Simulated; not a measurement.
# O4Cs4Cu4, PBE +U: a self-consistent calculation at fixed positions

Program: an electronic-structure code (development build), plane waves with its own PAW datasets. The cell matches entry 1536681 of the Crystallography Open Database, at 1.001 times its volume per atom.

## Input

Lengths are in Å, energies in eV and positions fractional. Keys for the starting density, mixing and convergence are left out.

```yaml
crystal:
  lattice:
    - [-5.08712163, 5.1201289, 2.95015046]
    - [0.0, -5.1201289, 2.95015046]
    - [-5.08712163, -5.1201289, -2.95015046]
  atoms:
    - { symbol: O, position: [0.30895, 0.1337, 0.44105] }
    - { symbol: O, position: [0.80895, 0.1337, 0.94105] }
    - { symbol: O, position: [0.19185, 0.8679, 0.05815] }
    - { symbol: O, position: [0.69185, 0.8679, 0.55815] }
    - { symbol: Cs, position: [0.03875, 0.6725, 0.71125] }
    - { symbol: Cs, position: [0.53875, 0.6725, 0.21125] }
    - { symbol: Cs, position: [0.46125, 0.3275, 0.78875] }
    - { symbol: Cs, position: [0.96125, 0.3275, 0.28875] }
    - { symbol: Cu, position: [0.0031, 0.0062, 0.9969] }
    - { symbol: Cu, position: [0.5031, 0.0062, 0.4969] }
    - { symbol: Cu, position: [0.2531, 0.0062, 0.2469] }
    - { symbol: Cu, position: [0.7531, 0.0062, 0.7469] }
kpoints:
  mp_grid: { grid: [3, 4, 3], shift: [0.5, 0.0, 0.5] }
magnetization:
  spin_polarized: true
scf:
  occupations: { method: fermi_dirac }
hamiltonian:
  pseudopotentials: { kind: paw }
  xc: pbe
  hubbard:
    projectors: all-electron-ortho-atomic
    sites: [{ species: Cu, l: d, u_eff: 3.55 }]
basis:
  ecutwfc: 420
```

## Result

- Free energy: -51453.0023 eV per cell, -4287.7502 eV per atom (its zero depends on the PAW datasets)
- Energy extrapolated to zero smearing: -51453.0022 eV per cell
- Valence electrons: 136
- k-points at the start of the run: 14
- Spin: collinear, with every site's spin moment under 0.01 μB

Electrons near each atom are the smooth valence density's integral over a sphere (radii in Å: O 0.95, Cs 1.40, Cu 1.40). The spheres may overlap, only waves up to 11 Å⁻¹ are summed, and the values aren't ionic charges.

| Atom | Electrons |
|---|---|
| O 1 | 5.61 |
| O 2 | 5.61 |
| O 3 | 5.61 |
| O 4 | 5.61 |
| Cs 5 | 6.72 |
| Cs 6 | 6.72 |
| Cs 7 | 6.72 |
| Cs 8 | 6.72 |
| Cu 9 | 19.09 |
| Cu 10 | 19.09 |
| Cu 11 | 19.09 |
| Cu 12 | 19.09 |

Long-wave Fourier components of the smooth valence density, as the integral over the cell of the density times exp(-iG·r), in electrons:

| h k l | d, Å | Re | Im |
|---|---|---|---|
| 1 -1 -1 | 5.120 | 52.8 | 0.00 |
| 0 1 0 | 5.112 | 72.7 | -2.76 |
| 1 0 -1 | 5.112 | 72.7 | -2.76 |
| 0 1 2 | 3.609 | 33.7 | 0.00 |
| 2 -1 0 | 3.609 | -33.7 | 0.00 |
| 0 0 2 | 3.606 | 0.32 | 0.07 |
| 1 1 1 | 3.606 | 0.32 | -0.07 |
| 1 -1 1 | 3.606 | -0.32 | -0.07 |
| 2 0 0 | 3.606 | -0.32 | 0.07 |
| 1 -2 -1 | 2.955 | 54.8 | 2.19 |
| 2 -1 -2 | 2.955 | 54.8 | -2.19 |
| 1 1 -1 | 2.950 | 86.6 | -4.68 |
| 2 -2 -2 | 2.560 | 35.2 | 0.00 |
| 0 2 0 | 2.556 | 47.3 | -4.15 |

This state isn't known to be the ground state.
